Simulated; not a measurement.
# Sn3Br6, r2SCAN: a self-consistent calculation at fixed positions

Program: an electronic-structure code (development build), plane waves with its own PAW datasets. The cell is a known structure type with other elements put in, at an estimated volume. It was generated, and needn't be a real material.

## Input

Lengths are in Å, energies in eV and positions fractional. Keys for the starting density, mixing and convergence are left out.

```yaml
crystal:
  lattice:
    - [4.138458, 0.0, 0.0]
    - [-2.069229, 3.584012, 0.0]
    - [0.0, 0.0, 19.014023]
  atoms:
    - { symbol: Sn, position: [0.0, 0.0, 0.0] }
    - { symbol: Sn, position: [0.0, 0.0, 0.33333] }
    - { symbol: Sn, position: [0.66667, 0.33333, 0.66667] }
    - { symbol: Br, position: [0.0, 0.0, 0.579] }
    - { symbol: Br, position: [0.33333, 0.66667, 0.088] }
    - { symbol: Br, position: [0.66667, 0.33333, 0.912] }
    - { symbol: Br, position: [0.33333, 0.66667, 0.755] }
    - { symbol: Br, position: [0.66667, 0.33333, 0.245] }
    - { symbol: Br, position: [0.33333, 0.66667, 0.421] }
kpoints:
  mp_grid: { grid: [5, 5, 1], shift: [0.0, 0.0, 0.0] }
magnetization:
  spin_polarized: false
scf:
  occupations: { method: methfessel_paxton, width: 0.146 }
  lower_state_search: "off"
hamiltonian:
  pseudopotentials: { kind: paw }
  xc: r2scan
basis:
  ecutwfc: 500
```

## Result

- Free energy: -34879.8324 eV per cell, -3875.5369 eV per atom (its zero depends on the PAW datasets)
- Energy extrapolated to zero smearing: -34879.8324 eV per cell
- Valence electrons: 84
- k-points at the start of the run: 5
- Spin: not polarised

Electrons near each atom are the smooth valence density's integral over a sphere (radii in Å: Sn 1.40, Br 1.40). The spheres may overlap, only waves up to 11 Å⁻¹ are summed, and the values aren't ionic charges.

| Atom | Electrons |
|---|---|
| Sn 1 | 12.01 |
| Sn 2 | 12.01 |
| Sn 3 | 12.01 |
| Br 4 | 6.09 |
| Br 5 | 6.09 |
| Br 6 | 6.09 |
| Br 7 | 6.09 |
| Br 8 | 6.09 |
| Br 9 | 6.09 |

Long-wave Fourier components of the smooth valence density, as the integral over the cell of the density times exp(-iG·r), in electrons:

| h k l | d, Å | Re | Im |
|---|---|---|---|
| 0 0 1 | 19.014 | 0.04 | 0.00 |
| 0 0 2 | 9.507 | -0.05 | 0.00 |
| 0 0 3 | 6.338 | 32.7 | 0.00 |
| 0 0 4 | 4.753 | -0.08 | 0.00 |
| 0 0 5 | 3.803 | 0.13 | 0.00 |
| 0 1 0 | 3.584 | 8.17 | -4.72 |
| 1 0 0 | 3.584 | 8.17 | 4.72 |
| 1 -1 0 | 3.584 | 8.17 | -4.72 |
| 0 1 1 | 3.522 | 7.29 | -8.05 |
| 0 1 -1 | 3.522 | -3.35 | 10.3 |
| 1 0 1 | 3.522 | -3.35 | -10.3 |
| 1 0 -1 | 3.522 | 7.29 | 8.05 |
| 1 -1 1 | 3.522 | 7.29 | -8.05 |
| 1 -1 -1 | 3.522 | -3.35 | 10.3 |

This state isn't known to be the ground state.
